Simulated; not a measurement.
# Cu4S2O10, a composed functional: a self-consistent calculation at fixed positions

Program: an electronic-structure code (development build), plane waves with its own PAW datasets. The cell is a slab in vacuum. It was generated, and needn't be a real material.

## Input

Lengths are in Å, energies in eV and positions fractional. Keys for the starting density, mixing and convergence are left out.

```yaml
crystal:
  lattice:
    - [5.46978, 0.0, 0.0]
    - [1.28747, 6.936082, 0.0]
    - [0.0, 0.0, 20.87491583]
  atoms:
    - { symbol: Cu, position: [0.39241, 0.72662, 0.5811966] }
    - { symbol: Cu, position: [0.663931, 0.881669, 0.47066597] }
    - { symbol: Cu, position: [0.170915, 0.713779, 0.43752561] }
    - { symbol: Cu, position: [0.15966, 0.055778, 0.5008015] }
    - { symbol: S, position: [0.895722, 0.483203, 0.53104369] }
    - { symbol: S, position: [0.429917, 0.298664, 0.40718727] }
    - { symbol: O, position: [0.084604, 0.510819, 0.57402185] }
    - { symbol: O, position: [0.696011, 0.944757, 0.58395015] }
    - { symbol: O, position: [0.384334, 0.481847, 0.43319491] }
    - { symbol: O, position: [0.951467, 0.292317, 0.50708344] }
    - { symbol: O, position: [0.373991, 0.825176, 0.49790898] }
    - { symbol: O, position: [0.962866, 0.948469, 0.44189751] }
    - { symbol: O, position: [0.660742, 0.49693, 0.56482558] }
    - { symbol: O, position: [0.456969, 0.153303, 0.45896823] }
    - { symbol: O, position: [0.114145, 0.96006, 0.59281273] }
    - { symbol: O, position: [0.868582, 0.624332, 0.48189751] }
kpoints:
  mp_grid: { grid: [4, 3, 1], shift: [0.5, 0.0, 0.0] }
magnetization:
  spin_polarized: false
scf:
  occupations: { method: fermi_dirac }
  lower_state_search: "off"
hamiltonian:
  pseudopotentials: { kind: paw }
  xc: { exchange: { b88: 0.85, rpw86: 0.15 }, correlation: pbesol }
efield:
  axis: 3
  dipole_correction: true
basis:
  ecutwfc: 420
```

## Result

- Free energy: -34073.3520 eV per cell, -2129.5845 eV per atom (its zero depends on the PAW datasets)
- Energy extrapolated to zero smearing: -34073.1168 eV per cell
- Valence electrons: 148
- k-points at the start of the run: 6
- Spin: not polarised

Electrons near each atom are the smooth valence density's integral over a sphere (radii in Å: Cu 1.40, S 1.32, O 0.95). The spheres may overlap, only waves up to 11 Å⁻¹ are summed, and the values aren't ionic charges.

| Atom | Electrons |
|---|---|
| Cu 1 | 18.53 |
| Cu 2 | 19.23 |
| Cu 3 | 19.30 |
| Cu 4 | 19.48 |
| S 5 | 11.34 |
| S 6 | 7.98 |
| O 7 | 6.02 |
| O 8 | 5.19 |
| O 9 | 6.08 |
| O 10 | 6.09 |
| O 11 | 5.75 |
| O 12 | 5.66 |
| O 13 | 5.98 |
| O 14 | 5.92 |
| O 15 | 5.31 |
| O 16 | 6.10 |

Long-wave Fourier components of the smooth valence density, as its integral over the cell times exp(-iG·r), in electrons:

| h k l | d, Å | Re | Im |
|---|---|---|---|
| 0 0 1 | 20.875 | -137 | 1.45 |
| 0 0 2 | 10.438 | 109 | -0.77 |
| 0 0 3 | 6.958 | -70.7 | -3.40 |
| 0 1 0 | 6.936 | 16.5 | 39.2 |
| 0 1 1 | 6.582 | -20.6 | -37.1 |
| 0 1 -1 | 6.582 | -12.7 | -34.3 |
| 0 1 2 | 5.777 | 22.4 | 29.5 |
| 0 1 -2 | 5.777 | 12.0 | 22.2 |
| 1 0 0 | 5.378 | 0.14 | -23.2 |
| 0 0 4 | 5.219 | 32.0 | 11.0 |
| 1 0 1 | 5.208 | -2.92 | 18.7 |
| 1 0 -1 | 5.208 | 0.27 | 22.4 |
| 0 1 3 | 4.912 | -20.4 | -19.0 |
| 0 1 -3 | 4.912 | -15.8 | -4.61 |

This state isn't known to be the ground state.
